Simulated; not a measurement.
# As4Pa2, PBEsol: a self-consistent calculation at fixed positions

Program: an electronic-structure code (development build), plane waves with its own PAW datasets. The cell is strained, with displaced atoms. It was generated, and needn't be a real material.

## Input

Lengths are in Å, energies in eV and positions fractional. Keys for the starting density, mixing and convergence are left out.

```yaml
crystal:
  lattice:
    - [3.980821, -0.094301, 0.109557]
    - [-0.094301, 4.027679, -0.051031]
    - [0.224387, -0.104519, 7.941355]
  atoms:
    - { symbol: As, position: [0.99969, 0.503494, 0.330489] }
    - { symbol: As, position: [0.542318, 0.008861, 0.653012] }
    - { symbol: As, position: [0.974771, 0.989644, 0.995498] }
    - { symbol: As, position: [0.528686, 0.492788, 0.006293] }
    - { symbol: Pa, position: [0.036021, 0.501512, 0.741791] }
    - { symbol: Pa, position: [0.517115, 0.979931, 0.270184] }
kpoints:
  mp_grid: { grid: [5, 5, 3], shift: [0.5, 0.0, 0.5] }
magnetization:
  spin_polarized: false
scf:
  occupations: { method: fermi_dirac }
  lower_state_search: "off"
hamiltonian:
  pseudopotentials: { kind: paw }
  xc: pbesol
basis:
  ecutwfc: 420
```

## Result

- Free energy: -46190.7253 eV per cell, -7698.4542 eV per atom (its zero depends on the PAW datasets)
- Energy extrapolated to zero smearing: -46190.6510 eV per cell
- Valence electrons: 86
- k-points at the start of the run: 38
- Spin: not polarised

Electrons near each atom are the smooth valence density's integral over a sphere (radii in Å: As 1.40, Pa 1.40). The spheres may overlap, only waves up to 11 Å⁻¹ are summed, and the values aren't ionic charges.

| Atom | Electrons |
|---|---|
| As 1 | 14.27 |
| As 2 | 14.24 |
| As 3 | 14.30 |
| As 4 | 14.27 |
| Pa 5 | 9.77 |
| Pa 6 | 9.81 |

Long-wave Fourier components of the smooth valence density, as its integral over the cell times exp(-iG·r), in electrons:

| h k l | d, Å | Re | Im |
|---|---|---|---|
| 0 0 1 | 7.931 | 11.2 | -0.85 |
| 0 1 0 | 4.023 | -0.07 | 0.83 |
| 1 0 0 | 3.973 | 0.31 | 6.28 |
| 0 0 2 | 3.965 | -0.76 | -0.27 |
| 1 0 1 | 3.633 | 1.01 | -3.69 |
| 0 1 -1 | 3.623 | -2.90 | -7.07 |
| 0 1 1 | 3.554 | -0.03 | 7.93 |
| 1 0 -1 | 3.477 | 1.61 | 8.08 |
| 1 -1 0 | 2.894 | -8.58 | 2.50 |
| 1 0 2 | 2.887 | 0.36 | 20.1 |
| 0 1 -2 | 2.858 | 2.86 | 14.5 |
| 0 1 2 | 2.791 | 1.04 | -14.8 |
| 1 -1 1 | 2.770 | 27.6 | -1.86 |
| 1 1 0 | 2.764 | -7.51 | 4.88 |

This state isn't known to be the ground state.
